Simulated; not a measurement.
# F6KCCs2, r2SCAN: a self-consistent calculation at fixed positions

Program: an electronic-structure code (development build), plane waves with its own PAW datasets. The cell is a known structure type with other elements put in, at an estimated volume. It was generated, and needn't be a real material.

## Input

Lengths are in Å, energies in eV and positions fractional. Keys for the starting density, mixing and convergence are left out.

```yaml
crystal:
  lattice:
    - [0.0, 4.523578, 4.523578]
    - [4.523578, 0.0, 4.523578]
    - [4.523578, 4.523578, 0.0]
  atoms:
    - { symbol: F, position: [0.77, 0.23, 0.23] }
    - { symbol: F, position: [0.23, 0.77, 0.23] }
    - { symbol: F, position: [0.23, 0.77, 0.77] }
    - { symbol: F, position: [0.77, 0.23, 0.77] }
    - { symbol: F, position: [0.23, 0.23, 0.77] }
    - { symbol: F, position: [0.77, 0.77, 0.23] }
    - { symbol: K, position: [0.5, 0.5, 0.5] }
    - { symbol: C, position: [0.0, 0.0, 0.0] }
    - { symbol: Cs, position: [0.25, 0.25, 0.25] }
    - { symbol: Cs, position: [0.75, 0.75, 0.75] }
kpoints:
  mp_grid: { grid: [4, 4, 4], shift: [0.0, 0.0, 0.0] }
magnetization:
  spin_polarized: false
scf:
  occupations: { method: fermi_dirac, width: 0.023 }
  lower_state_search: "off"
hamiltonian:
  pseudopotentials: { kind: paw }
  xc: r2scan
basis:
  ecutwfc: 500
```

## Result

- Free energy: -18023.5664 eV per cell, -1802.3566 eV per atom (its zero depends on the PAW datasets)
- Energy extrapolated to zero smearing: -18023.5567 eV per cell
- Valence electrons: 73
- k-points at the start of the run: 8
- Spin: not polarised

Electrons near each atom are the smooth valence density's integral over a sphere (radii in Å: F 0.96, K 1.40, C 1.06, Cs 1.40). The spheres may overlap, only waves up to 11 Å⁻¹ are summed, and the values aren't ionic charges.

| Atom | Electrons |
|---|---|
| F 1 | 6.60 |
| F 2 | 6.60 |
| F 3 | 6.60 |
| F 4 | 6.60 |
| F 5 | 6.60 |
| F 6 | 6.60 |
| K 7 | 7.95 |
| C 8 | 2.65 |
| Cs 9 | 6.69 |
| Cs 10 | 6.69 |

Long-wave Fourier components of the smooth valence density, as its integral over the cell times exp(-iG·r), in electrons:

| h k l | d, Å | Re | Im |
|---|---|---|---|
| 0 0 1 | 5.223 | 0.80 | 0.00 |
| 0 1 0 | 5.223 | 0.80 | 0.00 |
| 1 0 0 | 5.223 | 0.80 | 0.00 |
| 1 1 1 | 5.223 | 0.80 | 0.00 |
| 0 1 1 | 4.524 | 11.8 | 0.00 |
| 1 0 1 | 4.524 | 11.8 | 0.00 |
| 1 1 0 | 4.524 | 11.8 | 0.00 |
| 1 2 1 | 3.199 | 3.42 | 0.00 |
| 2 1 1 | 3.199 | 3.42 | 0.00 |
| 0 1 -1 | 3.199 | 3.42 | 0.00 |
| 1 0 -1 | 3.199 | 3.42 | 0.00 |
| 1 1 2 | 3.199 | 3.42 | 0.00 |
| 1 -1 0 | 3.199 | 3.42 | 0.00 |
| 0 1 2 | 2.728 | -4.25 | 0.00 |

This state isn't known to be the ground state.
